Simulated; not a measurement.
# Co2Ge2Ce2, r2SCAN: a self-consistent calculation at fixed positions

Program: an electronic-structure code (development build), plane waves with its own PAW datasets. The cell is strained, with displaced atoms. It was generated, and needn't be a real material.

## Input

Lengths are in Å, energies in eV and positions fractional. Keys for the starting density, mixing and convergence are left out.

```yaml
crystal:
  lattice:
    - [4.272866, -0.007118, -0.06128]
    - [-0.007118, 4.321629, 0.002189]
    - [-0.100884, 0.003604, 7.165499]
  atoms:
    - { symbol: Co, position: [0.038248, 0.035605, 0.01866] }
    - { symbol: Co, position: [0.518505, 0.546739, 0.003733] }
    - { symbol: Ge, position: [0.008965, 0.501883, 0.825081] }
    - { symbol: Ge, position: [0.536914, 0.051346, 0.176467] }
    - { symbol: Ce, position: [0.004072, 0.540283, 0.361812] }
    - { symbol: Ce, position: [0.488032, 0.972398, 0.670078] }
kpoints:
  mp_grid: { grid: [4, 4, 3], shift: [0.0, 0.0, 0.0] }
magnetization:
  spin_polarized: false
scf:
  occupations: { method: fermi_dirac }
  lower_state_search: "off"
hamiltonian:
  pseudopotentials: { kind: paw }
  xc: r2scan
basis:
  ecutwfc: 500
```

## Result

- Free energy: -32049.7353 eV per cell, -5341.6225 eV per atom (its zero depends on the PAW datasets)
- Energy extrapolated to zero smearing: -32049.4834 eV per cell
- Valence electrons: 86
- k-points at the start of the run: 26
- Spin: not polarised

Electrons near each atom are the smooth valence density's integral over a sphere (radii in Å: Co 1.39, Ge 1.40, Ce 1.40). The spheres may overlap, only waves up to 11 Å⁻¹ are summed, and the values aren't ionic charges.

| Atom | Electrons |
|---|---|
| Co 1 | 16.62 |
| Co 2 | 16.63 |
| Ge 3 | 13.08 |
| Ge 4 | 13.13 |
| Ce 5 | 9.25 |
| Ce 6 | 9.26 |

Long-wave Fourier components of the smooth valence density, as its integral over the cell times exp(-iG·r), in electrons:

| h k l | d, Å | Re | Im |
|---|---|---|---|
| 0 0 1 | 7.163 | 32.5 | -1.18 |
| 0 1 0 | 4.322 | -0.21 | 0.56 |
| 1 0 0 | 4.272 | -0.01 | -0.50 |
| 1 0 -1 | 3.716 | -3.95 | -8.29 |
| 0 1 1 | 3.702 | -2.48 | -12.3 |
| 0 1 -1 | 3.699 | 4.00 | 8.30 |
| 1 0 1 | 3.624 | 1.53 | 7.30 |
| 0 0 2 | 3.582 | 9.98 | -2.86 |
| 1 -1 0 | 3.043 | -3.25 | 1.01 |
| 1 1 0 | 3.033 | -3.79 | -4.84 |
| 1 -1 -1 | 2.822 | 22.4 | 4.38 |
| 1 1 -1 | 2.813 | 13.8 | -4.94 |
| 1 0 -2 | 2.784 | -0.46 | -21.8 |
| 1 -1 1 | 2.780 | 17.9 | -0.04 |

This state isn't known to be the ground state.
